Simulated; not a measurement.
# OsCa, PBE: a self-consistent calculation at fixed positions

Program: an electronic-structure code (development build), plane waves with its own PAW datasets. The cell is a known structure type with other elements put in, at an estimated volume. It was generated, and needn't be a real material.

## Input

Lengths are in Å, energies in eV and positions fractional. Keys for the starting density, mixing and convergence are left out.

```yaml
crystal:
  lattice:
    - [3.398547, 0.0, 0.0]
    - [0.0, 3.398547, 0.0]
    - [0.0, 0.0, 3.398547]
  atoms:
    - { symbol: Os, position: [0.5, 0.5, 0.5] }
    - { symbol: Ca, position: [0.0, 0.0, 0.0] }
kpoints:
  mp_grid: { grid: [5, 5, 5], shift: [0.0, 0.0, 0.0] }
magnetization:
  spin_polarized: false
scf:
  occupations: { method: fermi_dirac }
  lower_state_search: "off"
hamiltonian:
  pseudopotentials: { kind: paw }
  xc: pbe
basis:
  ecutwfc: 420
```

## Result

- Free energy: -13199.2525 eV per cell, -6599.6262 eV per atom (its zero depends on the PAW datasets)
- Energy extrapolated to zero smearing: -13199.1772 eV per cell
- Valence electrons: 26
- k-points at the start of the run: 10
- Spin: not polarised

Electrons near each atom are the smooth valence density's integral over a sphere (radii in Å: Os 1.40, Ca 1.40). The spheres may overlap, only waves up to 11 Å⁻¹ are summed, and the values aren't ionic charges.

| Atom | Electrons |
|---|---|
| Os 1 | 14.62 |
| Ca 2 | 8.83 |

Long-wave Fourier components of the smooth valence density, as its integral over the cell times exp(-iG·r), in electrons:

| h k l | d, Å | Re | Im |
|---|---|---|---|
| 0 0 1 | 3.398 | -3.94 | 0.00 |
| 0 1 0 | 3.398 | -3.94 | 0.00 |
| 1 0 0 | 3.398 | -3.94 | 0.00 |
| 0 1 1 | 2.403 | 11.5 | 0.00 |
| 0 1 -1 | 2.403 | 11.5 | 0.00 |
| 1 0 1 | 2.403 | 11.5 | 0.00 |
| 1 0 -1 | 2.403 | 11.5 | 0.00 |
| 1 1 0 | 2.403 | 11.5 | 0.00 |
| 1 -1 0 | 2.403 | 11.5 | 0.00 |
| 1 1 1 | 1.962 | -1.46 | 0.00 |
| 1 1 -1 | 1.962 | -1.46 | 0.00 |
| 1 -1 1 | 1.962 | -1.46 | 0.00 |
| 1 -1 -1 | 1.962 | -1.46 | 0.00 |
| 0 0 2 | 1.699 | 6.22 | 0.00 |

This state isn't known to be the ground state.
